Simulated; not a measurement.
# AuRe, a composed functional: a self-consistent calculation at fixed positions

Program: an electronic-structure code (development build), plane waves with its own PAW datasets. The cell is a known structure type with other elements put in, at an estimated volume. It was generated, and needn't be a real material.

## Input

Lengths are in Å, energies in eV and positions fractional. Keys for the starting density, mixing and convergence are left out.

```yaml
crystal:
  lattice:
    - [0.0, 2.4333396, 2.4333396]
    - [2.4333396, 0.0, 2.4333396]
    - [2.4333396, 2.4333396, 0.0]
  atoms:
    - { symbol: Au, position: [0.0, 0.0, 0.0] }
    - { symbol: Re, position: [0.5, 0.5, 0.5] }
kpoints:
  mp_grid: { grid: [6, 6, 6], shift: [0.0, 0.0, 0.0] }
magnetization:
  spin_polarized: false
scf:
  occupations: { method: fermi_dirac }
  lower_state_search: "off"
hamiltonian:
  pseudopotentials: { kind: paw }
  xc:
    exchange: { pbe: { weight: 1.0, kappa: 1.015, mu: 0.2762 } }
    correlation: pbe
basis:
  ecutwfc: 420
```

## Result

- Free energy: -24198.9354 eV per cell, -12099.4677 eV per atom (its zero depends on the PAW datasets)
- Energy extrapolated to zero smearing: -24198.8788 eV per cell
- Valence electrons: 34
- k-points at the start of the run: 16
- Spin: not polarised

Electrons near each atom are the smooth valence density's integral over a sphere (radii in Å: Au 1.40, Re 1.40). The spheres may overlap, only waves up to 11 Å⁻¹ are summed, and the values aren't ionic charges.

| Atom | Electrons |
|---|---|
| Au 1 | 18.88 |
| Re 2 | 14.31 |

Long-wave Fourier components of the smooth valence density, as its integral over the cell times exp(-iG·r), in electrons:

| h k l | d, Å | Re | Im |
|---|---|---|---|
| 0 0 1 | 2.810 | 3.29 | 0.00 |
| 0 1 0 | 2.810 | 3.29 | 0.00 |
| 1 0 0 | 2.810 | 3.29 | 0.00 |
| 1 1 1 | 2.810 | 3.29 | 0.00 |
| 0 1 1 | 2.433 | 15.7 | 0.00 |
| 1 0 1 | 2.433 | 15.7 | 0.00 |
| 1 1 0 | 2.433 | 15.7 | 0.00 |
| 0 1 -1 | 1.721 | 8.56 | 0.00 |
| 1 0 -1 | 1.721 | 8.56 | 0.00 |
| 1 1 2 | 1.721 | 8.56 | 0.00 |
| 1 2 1 | 1.721 | 8.56 | 0.00 |
| 1 -1 0 | 1.721 | 8.56 | 0.00 |
| 2 1 1 | 1.721 | 8.56 | 0.00 |
| 0 1 2 | 1.467 | 1.36 | 0.00 |

This state isn't known to be the ground state.
